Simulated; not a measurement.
# S4Ag, a composed functional: a self-consistent calculation at fixed positions

Program: an electronic-structure code (development build), plane waves with its own PAW datasets. The system is an isolated atom, molecule or cluster in a periodic box.

## Input

Lengths are in Å, energies in eV and positions fractional. Keys for the starting density, mixing and convergence are left out.

```yaml
crystal:
  lattice:
    - [12.619132, 0.0, 0.0]
    - [0.0, 13.453659, 0.0]
    - [0.0, 0.0, 13.818611]
  atoms:
    - { symbol: S, position: [0.610726412, 0.513483009, 0.654392758] }
    - { symbol: S, position: [0.378458044, 0.645017614, 0.536765763] }
    - { symbol: Ag, position: [0.513002349, 0.515715523, 0.49379156] }
    - { symbol: S, position: [0.439002526, 0.354982386, 0.434955044] }
    - { symbol: S, position: [0.621541956, 0.551907298, 0.345607242] }
kpoints:
  mp_grid: { grid: [1, 1, 1], shift: [0.0, 0.0, 0.0] }
magnetization:
  spin_polarized: true
scf:
  occupations: { method: fermi_dirac, width: 0.0144 }
hamiltonian:
  pseudopotentials: { kind: paw }
  xc: { exchange: r2scan, correlation: pbesol }
basis:
  ecutwfc: 500
```

## Result

- Free energy: -11237.4853 eV per cell, -2247.4971 eV per atom (its zero depends on the PAW datasets)
- Energy extrapolated to zero smearing: -11237.4851 eV per cell
- Valence electrons: 43
- k-points at the start of the run: 1
- Spin: collinear
- Total spin moment of the cell: about 7.0 μB

Electrons near each atom are the smooth valence density's integral over a sphere (radii in Å: S 1.32, Ag 1.40). The spheres may overlap, only waves up to 11 Å⁻¹ are summed, and the values aren't ionic charges. The spin moments are the program's own, from other spheres that don't overlap.

| Atom | Electrons | Spin moment, μB |
|---|---|---|
| S 1 | 4.85 | 1.13 |
| S 2 | 4.86 | 1.11 |
| Ag 3 | 17.97 | 0.47 |
| S 4 | 4.86 | 1.10 |
| S 5 | 4.86 | 1.11 |

Long-wave Fourier components of the smooth valence density, as its integral over the cell times exp(-iG·r), in electrons:

| h k l | d, Å | Re | Im |
|---|---|---|---|
| 0 0 1 | 13.819 | -35.9 | -1.70 |
| 0 1 0 | 13.454 | -36.6 | 4.15 |
| 1 0 0 | 12.619 | -36.3 | 3.03 |
| 0 1 1 | 9.640 | 28.8 | -2.25 |
| 0 1 -1 | 9.640 | 32.0 | -4.34 |
| 1 0 1 | 9.318 | 31.4 | 1.59 |
| 1 0 -1 | 9.318 | 30.7 | -1.63 |
| 1 1 0 | 9.204 | 31.0 | -7.48 |
| 1 -1 0 | 9.204 | 31.6 | -2.48 |
| 1 1 1 | 7.660 | -25.9 | 5.02 |
| 1 1 -1 | 7.660 | -28.4 | 2.97 |
| 1 -1 1 | 7.660 | -27.9 | -2.99 |
| 1 -1 -1 | 7.660 | -24.8 | 3.00 |
| 0 0 2 | 6.909 | 21.6 | 2.79 |

This state isn't known to be the ground state.
